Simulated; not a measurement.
# Tb4Ge8Pt4, PBE: a self-consistent calculation at fixed positions

Program: an electronic-structure code (development build), plane waves with its own PAW datasets. The cell is disordered. It was generated, and needn't be a real material.

## Input

Lengths are in Å, energies in eV and positions fractional. Keys for the starting density, mixing and convergence are left out.

```yaml
crystal:
  lattice:
    - [8.051178, -0.904431, 0.703445]
    - [-0.214358, 6.50742, 0.336388]
    - [-0.150028, -0.61646, 6.52823]
  atoms:
    - { symbol: Tb, position: [0.094686, 0.745135, 0.401748] }
    - { symbol: Tb, position: [0.066712, 0.585406, 0.902728] }
    - { symbol: Ge, position: [0.634069, 0.881768, 0.476688] }
    - { symbol: Ge, position: [0.503702, 0.675008, 0.771206] }
    - { symbol: Ge, position: [0.229474, 0.200923, 0.873786] }
    - { symbol: Ge, position: [0.540134, 0.301309, 0.745381] }
    - { symbol: Ge, position: [0.487171, 0.491101, 0.442764] }
    - { symbol: Ge, position: [0.765164, 0.593851, 0.591954] }
    - { symbol: Ge, position: [0.713595, 0.452365, 0.024751] }
    - { symbol: Ge, position: [0.367324, 0.987942, 0.611124] }
    - { symbol: Tb, position: [0.585032, 0.009816, 0.061986] }
    - { symbol: Tb, position: [0.149123, 0.259143, 0.455463] }
    - { symbol: Pt, position: [0.9834, 0.024419, 0.100487] }
    - { symbol: Pt, position: [0.757117, 0.254456, 0.398223] }
    - { symbol: Pt, position: [0.873595, 0.953947, 0.730159] }
    - { symbol: Pt, position: [0.376491, 0.49243, 0.093304] }
kpoints:
  mp_grid: { grid: [3, 3, 3], shift: [0.5, 0.0, 0.5] }
magnetization:
  spin_polarized: false
scf:
  occupations: { method: fermi_dirac }
  lower_state_search: "off"
hamiltonian:
  pseudopotentials: { kind: paw }
  xc: pbe
basis:
  ecutwfc: 420
```

## Result

- Free energy: -124208.9699 eV per cell, -7763.0606 eV per atom (its zero depends on the PAW datasets)
- Energy extrapolated to zero smearing: -124207.2863 eV per cell
- Valence electrons: 260
- k-points at the start of the run: 14
- Spin: not polarised

Electrons near each atom are the smooth valence density's integral over a sphere (radii in Å: Tb 1.40, Ge 1.40, Pt 1.40). The spheres may overlap, only waves up to 11 Å⁻¹ are summed, and the values aren't ionic charges.

| Atom | Electrons |
|---|---|
| Tb 1 | 16.92 |
| Tb 2 | 16.84 |
| Ge 3 | 13.27 |
| Ge 4 | 13.35 |
| Ge 5 | 13.11 |
| Ge 6 | 13.33 |
| Ge 7 | 13.22 |
| Ge 8 | 13.37 |
| Ge 9 | 12.86 |
| Ge 10 | 13.16 |
| Tb 11 | 16.87 |
| Tb 12 | 16.92 |
| Pt 13 | 16.90 |
| Pt 14 | 16.96 |
| Pt 15 | 16.96 |
| Pt 16 | 17.05 |

Long-wave Fourier components of the smooth valence density, as its integral over the cell times exp(-iG·r), in electrons:

| h k l | d, Å | Re | Im |
|---|---|---|---|
| 1 0 0 | 8.034 | -13.6 | 12.0 |
| 0 0 1 | 6.538 | -11.1 | 18.1 |
| 0 1 0 | 6.453 | -3.57 | -7.88 |
| 1 -1 0 | 5.404 | 24.6 | 1.95 |
| 1 0 1 | 5.251 | 1.49 | -18.5 |
| 1 0 -1 | 4.908 | 3.95 | 3.29 |
| 1 1 0 | 4.726 | 12.1 | 15.6 |
| 0 1 -1 | 4.668 | 4.67 | -7.90 |
| 0 1 1 | 4.521 | -14.5 | -5.20 |
| 1 -1 1 | 4.323 | 13.9 | 20.0 |
| 1 -1 -1 | 4.024 | -12.6 | -6.07 |
| 2 0 0 | 4.017 | 14.5 | -27.8 |
| 1 1 1 | 3.862 | 12.7 | -5.45 |
| 1 1 -1 | 3.799 | -1.92 | 41.0 |

This state isn't known to be the ground state.
